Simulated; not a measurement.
# Ir2Se4, a composed functional: a self-consistent calculation at fixed positions

Program: an electronic-structure code (development build), plane waves with its own PAW datasets. The cell is a known structure type with other elements put in, then strained and with its atoms displaced. It was generated, and needn't be a real material.

## Input

Lengths are in Å, energies in eV and positions fractional. Keys for the starting density, mixing and convergence are left out.

```yaml
crystal:
  lattice:
    - [5.078903, -0.313113, 0.078079]
    - [-0.386746, 6.441938, -0.236091]
    - [0.058345, -0.142831, 3.684885]
  atoms:
    - { symbol: Ir, position: [0.002358, 0.971979, 0.026372] }
    - { symbol: Ir, position: [0.454494, 0.478113, 0.480932] }
    - { symbol: Se, position: [0.215478, 0.350019, 0.071698] }
    - { symbol: Se, position: [0.811587, 0.619167, 0.955426] }
    - { symbol: Se, position: [0.625319, 0.110894, 0.466792] }
    - { symbol: Se, position: [0.331329, 0.903122, 0.550611] }
kpoints:
  mp_grid: { grid: [2, 2, 3], shift: [0, 0, 0] }
magnetization:
  spin_polarized: false
scf:
  occupations: { method: fermi_dirac }
hamiltonian:
  pseudopotentials: { kind: paw }
  xc: { preset: r2scan0, exx: 0.159 }
basis:
  ecutwfc: 500
```

## Result

The hybrid ran on the mesh above. Its free energy and density were then corrected to a 4×3×5 mesh, by adding the change that an r2SCAN run showed between the two meshes.

- Free energy: -45799.4778 eV per cell, -7633.2463 eV per atom (its zero depends on the PAW datasets)
- Valence electrons: 98
- k-points at the start of the run: 8
- Spin: not polarised

Electrons near each atom are the smooth valence density's integral over a sphere (radii in Å: Ir 1.40, Se 1.40). The spheres may overlap, only waves up to 11 Å⁻¹ are summed, and the values aren't ionic charges.

| Atom | Electrons |
|---|---|
| Ir 1 | 16.03 |
| Ir 2 | 16.37 |
| Se 3 | 15.73 |
| Se 4 | 15.15 |
| Se 5 | 15.70 |
| Se 6 | 15.75 |

Long-wave Fourier components of the smooth valence density, as its integral over the cell times exp(-iG·r), in electrons:

| h k l | d, Å | Re | Im |
|---|---|---|---|
| 0 1 0 | 6.393 | 3.69 | -2.26 |
| 1 0 0 | 5.050 | -7.59 | -7.00 |
| 1 -1 0 | 4.215 | 14.0 | -7.44 |
| 1 1 0 | 3.751 | 0.47 | 6.61 |
| 0 0 1 | 3.676 | -0.88 | -4.02 |
| 0 1 -1 | 3.292 | -0.88 | 2.23 |
| 0 2 0 | 3.196 | 23.3 | 5.46 |
| 0 1 1 | 3.091 | -19.6 | 4.62 |
| 1 0 1 | 3.007 | 34.7 | 3.92 |
| 1 0 -1 | 2.938 | 40.5 | 4.56 |
| 1 -1 1 | 2.869 | 36.5 | -7.70 |
| 1 -2 0 | 2.860 | -39.4 | -2.19 |
| 1 -1 -1 | 2.681 | 20.3 | 3.21 |
| 1 1 -1 | 2.658 | -25.0 | -2.56 |

This state isn't known to be the ground state.
